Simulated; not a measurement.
# Sr3As3Na3, PBE: a self-consistent calculation at fixed positions

Program: an electronic-structure code (development build), plane waves with its own PAW datasets. The cell is strained, with displaced atoms. It was generated, and needn't be a real material.

## Input

Lengths are in Å, energies in eV and positions fractional. Keys for the starting density, mixing and convergence are left out.

```yaml
crystal:
  lattice:
    - [3.802945, 6.548835, 0.026521]
    - [-3.929149, 6.6217, 0.189079]
    - [-0.095201, 0.072899, 4.518899]
  atoms:
    - { symbol: Sr, position: [0.571602, 0.422761, 0.477471] }
    - { symbol: Sr, position: [0.418634, 0.002569, 0.528869] }
    - { symbol: Sr, position: [0.01287, 0.579656, 0.50046] }
    - { symbol: As, position: [0.996677, 0.987037, 0.510774] }
    - { symbol: As, position: [0.321623, 0.326835, 0.999935] }
    - { symbol: As, position: [0.672556, 0.643648, 0.014148] }
    - { symbol: Na, position: [0.259219, 0.769131, 0.010112] }
    - { symbol: Na, position: [0.761901, 0.988213, 0.012784] }
    - { symbol: Na, position: [0.992018, 0.246357, 0.021868] }
kpoints:
  mp_grid: { grid: [3, 3, 4], shift: [0.5, 0.5, 0.0] }
magnetization:
  spin_polarized: false
scf:
  occupations: { method: fermi_dirac, width: 0.0802 }
  lower_state_search: "off"
hamiltonian:
  pseudopotentials: { kind: paw }
  xc: pbe
basis:
  ecutwfc: 420
```

## Result

- Free energy: -29667.7224 eV per cell, -3296.4136 eV per atom (its zero depends on the PAW datasets)
- Energy extrapolated to zero smearing: -29667.7223 eV per cell
- Valence electrons: 102
- k-points at the start of the run: 19
- Spin: not polarised

Electrons near each atom are the smooth valence density's integral over a sphere (radii in Å: Sr 1.40, As 1.40, Na 1.40). The spheres may overlap, only waves up to 11 Å⁻¹ are summed, and the values aren't ionic charges.

| Atom | Electrons |
|---|---|
| Sr 1 | 8.07 |
| Sr 2 | 8.05 |
| Sr 3 | 8.07 |
| As 4 | 14.08 |
| As 5 | 14.12 |
| As 6 | 14.13 |
| Na 7 | 8.42 |
| Na 8 | 8.39 |
| Na 9 | 8.42 |

Long-wave Fourier components of the smooth valence density, as the integral over the cell of the density times exp(-iG·r), in electrons:

| h k l | d, Å | Re | Im |
|---|---|---|---|
| 0 1 0 | 6.716 | 1.94 | 0.27 |
| 1 0 0 | 6.611 | 3.40 | -0.62 |
| 1 1 0 | 6.582 | 2.81 | -0.68 |
| 0 0 1 | 4.514 | 15.5 | -2.12 |
| 1 -1 0 | 3.863 | 21.8 | 1.33 |
| 1 2 0 | 3.845 | 21.3 | 9.49 |
| 0 1 1 | 3.841 | -11.7 | 0.92 |
| 2 1 0 | 3.786 | 19.8 | 1.70 |
| 1 1 1 | 3.779 | -12.4 | -5.44 |
| 1 0 -1 | 3.763 | -12.4 | 0.54 |
| 1 0 1 | 3.695 | -8.38 | 0.72 |
| 1 1 -1 | 3.668 | -10.2 | -3.22 |
| 0 1 -1 | 3.659 | -11.1 | -4.07 |
| 0 2 0 | 3.358 | 6.20 | 2.24 |

This state isn't known to be the ground state.
